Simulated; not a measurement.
# Au2SrCr2, r2SCAN: a self-consistent calculation at fixed positions

Program: an electronic-structure code (development build), plane waves with its own PAW datasets. The cell is a known structure type with other elements put in, then strained and with its atoms displaced. It was generated, and needn't be a real material.

## Input

Lengths are in Å, energies in eV and positions fractional. Keys for the starting density, mixing and convergence are left out.

```yaml
crystal:
  lattice:
    - [0.020639, 4.324378, 0.087222]
    - [4.346204, 0.020639, 0.068931]
    - [2.103449, 2.071314, -5.26953]
  atoms:
    - { symbol: Au, position: [0.747799, 0.245126, 0.492632] }
    - { symbol: Au, position: [0.262489, 0.737948, 0.502566] }
    - { symbol: Sr, position: [0.997375, 0.976214, 0.999951] }
    - { symbol: Cr, position: [0.349874, 0.351952, 0.284044] }
    - { symbol: Cr, position: [0.618287, 0.638525, 0.731954] }
kpoints:
  mp_grid: { grid: [5, 5, 4], shift: [0.0, 0.0, 0.5] }
magnetization:
  spin_polarized: false
scf:
  occupations: { method: gaussian, width: 0.1379 }
  lower_state_search: "off"
hamiltonian:
  pseudopotentials: { kind: paw }
  xc: r2scan
basis:
  ecutwfc: 500
```

## Result

- Free energy: -36642.9515 eV per cell, -7328.5903 eV per atom (its zero depends on the PAW datasets)
- Energy extrapolated to zero smearing: -36642.9019 eV per cell
- Valence electrons: 76
- k-points at the start of the run: 50
- Spin: not polarised

Electrons near each atom are the smooth valence density's integral over a sphere (radii in Å: Au 1.40, Sr 1.40, Cr 1.40). The spheres may overlap, only waves up to 11 Å⁻¹ are summed, and the values aren't ionic charges.

| Atom | Electrons |
|---|---|
| Au 1 | 18.17 |
| Au 2 | 18.19 |
| Sr 3 | 8.06 |
| Cr 4 | 13.54 |
| Cr 5 | 13.44 |

Long-wave Fourier components of the smooth valence density, as its integral over the cell times exp(-iG·r), in electrons:

| h k l | d, Å | Re | Im |
|---|---|---|---|
| 0 0 1 | 5.343 | -28.7 | -0.30 |
| 0 1 0 | 4.068 | -8.26 | 0.48 |
| 1 0 0 | 4.062 | -9.76 | -1.34 |
| 0 1 1 | 3.982 | -8.94 | 1.22 |
| 1 0 1 | 3.954 | -5.45 | -0.64 |
| 1 1 1 | 3.077 | -0.21 | 1.45 |
| 1 -1 0 | 3.051 | -0.10 | 2.76 |
| 1 0 -1 | 2.803 | 19.4 | 2.30 |
| 0 1 -1 | 2.797 | 20.8 | 1.90 |
| 1 1 0 | 2.725 | 22.4 | 0.72 |
| 0 1 2 | 2.714 | 19.4 | -0.35 |
| 1 0 2 | 2.698 | 16.8 | 0.07 |
| 0 0 2 | 2.671 | 8.73 | 2.23 |
| 1 -1 -1 | 2.656 | 22.7 | -2.82 |

This state isn't known to be the ground state.
